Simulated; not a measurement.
# Dy4P4I4, PBE: a self-consistent calculation at fixed positions

Program: an electronic-structure code (development build), plane waves with its own PAW datasets. The cell is a known structure type with other elements put in, then strained and with its atoms displaced. It was generated, and needn't be a real material.

## Input

Lengths are in Å, energies in eV and positions fractional. Keys for the starting density, mixing and convergence are left out.

```yaml
crystal:
  lattice:
    - [7.226212, -0.05388, -0.042075]
    - [-0.028932, 4.220063, 0.009245]
    - [-0.055176, 0.022579, 9.976394]
  atoms:
    - { symbol: Dy, position: [0.219869, 0.262963, 0.341664] }
    - { symbol: Dy, position: [0.271624, 0.74524, 0.834254] }
    - { symbol: Dy, position: [0.756449, 0.229279, 0.14095] }
    - { symbol: Dy, position: [0.765151, 0.74468, 0.665207] }
    - { symbol: P, position: [0.09979, 0.270123, 0.044675] }
    - { symbol: P, position: [0.414413, 0.734502, 0.549353] }
    - { symbol: P, position: [0.590319, 0.191517, 0.474233] }
    - { symbol: P, position: [0.896509, 0.749574, 0.955009] }
    - { symbol: I, position: [0.095213, 0.221684, 0.640236] }
    - { symbol: I, position: [0.428079, 0.741437, 0.155188] }
    - { symbol: I, position: [0.5997, 0.229837, 0.849325] }
    - { symbol: I, position: [0.902483, 0.776999, 0.334696] }
kpoints:
  mp_grid: { grid: [3, 4, 2], shift: [0.5, 0.5, 0.0] }
magnetization:
  spin_polarized: false
scf:
  occupations: { method: fermi_dirac }
  lower_state_search: "off"
hamiltonian:
  pseudopotentials: { kind: paw }
  xc: pbe
basis:
  ecutwfc: 420
```

## Result

- Free energy: -75493.3012 eV per cell, -6291.1084 eV per atom (its zero depends on the PAW datasets)
- Energy extrapolated to zero smearing: -75491.7417 eV per cell
- Valence electrons: 168
- k-points at the start of the run: 12
- Spin: not polarised

Electrons near each atom are the smooth valence density's integral over a sphere (radii in Å: Dy 1.40, P 1.39, I 1.40). The spheres may overlap, only waves up to 11 Å⁻¹ are summed, and the values aren't ionic charges.

| Atom | Electrons |
|---|---|
| Dy 1 | 17.89 |
| Dy 2 | 17.89 |
| Dy 3 | 17.99 |
| Dy 4 | 17.95 |
| P 5 | 4.31 |
| P 6 | 4.38 |
| P 7 | 4.32 |
| P 8 | 4.31 |
| I 9 | 15.20 |
| I 10 | 15.17 |
| I 11 | 15.21 |
| I 12 | 15.21 |

Long-wave Fourier components of the smooth valence density, as its integral over the cell times exp(-iG·r), in electrons:

| h k l | d, Å | Re | Im |
|---|---|---|---|
| 0 0 1 | 9.976 | 1.57 | 1.06 |
| 1 0 0 | 7.225 | 1.99 | 3.07 |
| 1 0 -1 | 5.883 | -18.8 | 9.17 |
| 1 0 1 | 5.821 | -18.6 | 0.99 |
| 0 0 2 | 4.988 | -32.6 | -3.34 |
| 0 1 0 | 4.220 | 5.55 | 0.49 |
| 1 0 -2 | 4.127 | -27.3 | 1.67 |
| 1 0 2 | 4.083 | 25.4 | 0.20 |
| 0 1 1 | 3.892 | -13.7 | 0.18 |
| 0 1 -1 | 3.880 | 11.5 | -0.32 |
| 1 -1 0 | 3.667 | 3.33 | 10.2 |
| 1 1 0 | 3.621 | 0.23 | -0.37 |
| 2 0 0 | 3.613 | -32.4 | 0.59 |
| 1 -1 -1 | 3.452 | -47.5 | 4.93 |

This state isn't known to be the ground state.
